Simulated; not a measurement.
# Nb2S2, PBE: a self-consistent calculation at fixed positions

Program: an electronic-structure code (development build), plane waves with its own PAW datasets. The cell is strained, with displaced atoms. It was generated, and needn't be a real material.

## Input

Lengths are in Å, energies in eV and positions fractional. Keys for the starting density, mixing and convergence are left out.

```yaml
crystal:
  lattice:
    - [1.627787, 2.816867, -0.003983]
    - [-1.597772, 2.799537, -0.010781]
    - [0.013226, -0.016586, 6.34531]
  atoms:
    - { symbol: Nb, position: [0.99962, 0.05091, 0.966592] }
    - { symbol: Nb, position: [0.933336, 0.035027, 0.49335] }
    - { symbol: S, position: [0.327897, 0.347537, 0.232855] }
    - { symbol: S, position: [0.717432, 0.641777, 0.723735] }
kpoints:
  mp_grid: { grid: [6, 6, 3], shift: [0.0, 0.0, 0.0] }
magnetization:
  spin_polarized: false
scf:
  occupations: { method: fermi_dirac }
  lower_state_search: "off"
hamiltonian:
  pseudopotentials: { kind: paw }
  xc: pbe
basis:
  ecutwfc: 420
```

## Result

- Free energy: -10911.3639 eV per cell, -2727.8410 eV per atom (its zero depends on the PAW datasets)
- Energy extrapolated to zero smearing: -10911.3136 eV per cell
- Valence electrons: 38
- k-points at the start of the run: 56
- Spin: not polarised

Electrons near each atom are the smooth valence density's integral over a sphere (radii in Å: Nb 1.40, S 1.32). The spheres may overlap, only waves up to 11 Å⁻¹ are summed, and the values aren't ionic charges.

| Atom | Electrons |
|---|---|
| Nb 1 | 11.79 |
| Nb 2 | 11.94 |
| S 3 | 5.82 |
| S 4 | 6.19 |

Long-wave Fourier components of the smooth valence density, as the integral over the cell of the density times exp(-iG·r), in electrons:

| h k l | d, Å | Re | Im |
|---|---|---|---|
| 0 0 1 | 6.345 | -0.52 | 1.82 |
| 0 0 2 | 3.173 | 8.35 | 2.01 |
| 1 0 0 | 2.810 | 10.5 | 2.86 |
| 1 1 0 | 2.808 | 9.66 | -0.45 |
| 0 1 0 | 2.784 | 9.25 | -3.46 |
| 1 1 -1 | 2.573 | -3.77 | -3.01 |
| 1 0 1 | 2.570 | -3.13 | -1.28 |
| 1 0 -1 | 2.568 | 3.76 | -4.33 |
| 1 1 1 | 2.563 | 3.36 | -1.87 |
| 0 1 -1 | 2.555 | 2.44 | -1.68 |
| 0 1 1 | 2.544 | -2.79 | -0.14 |
| 0 0 3 | 2.115 | -0.61 | 2.03 |
| 1 1 -2 | 2.108 | 8.25 | -2.76 |
| 1 0 2 | 2.105 | 8.14 | 3.71 |

This state isn't known to be the ground state.
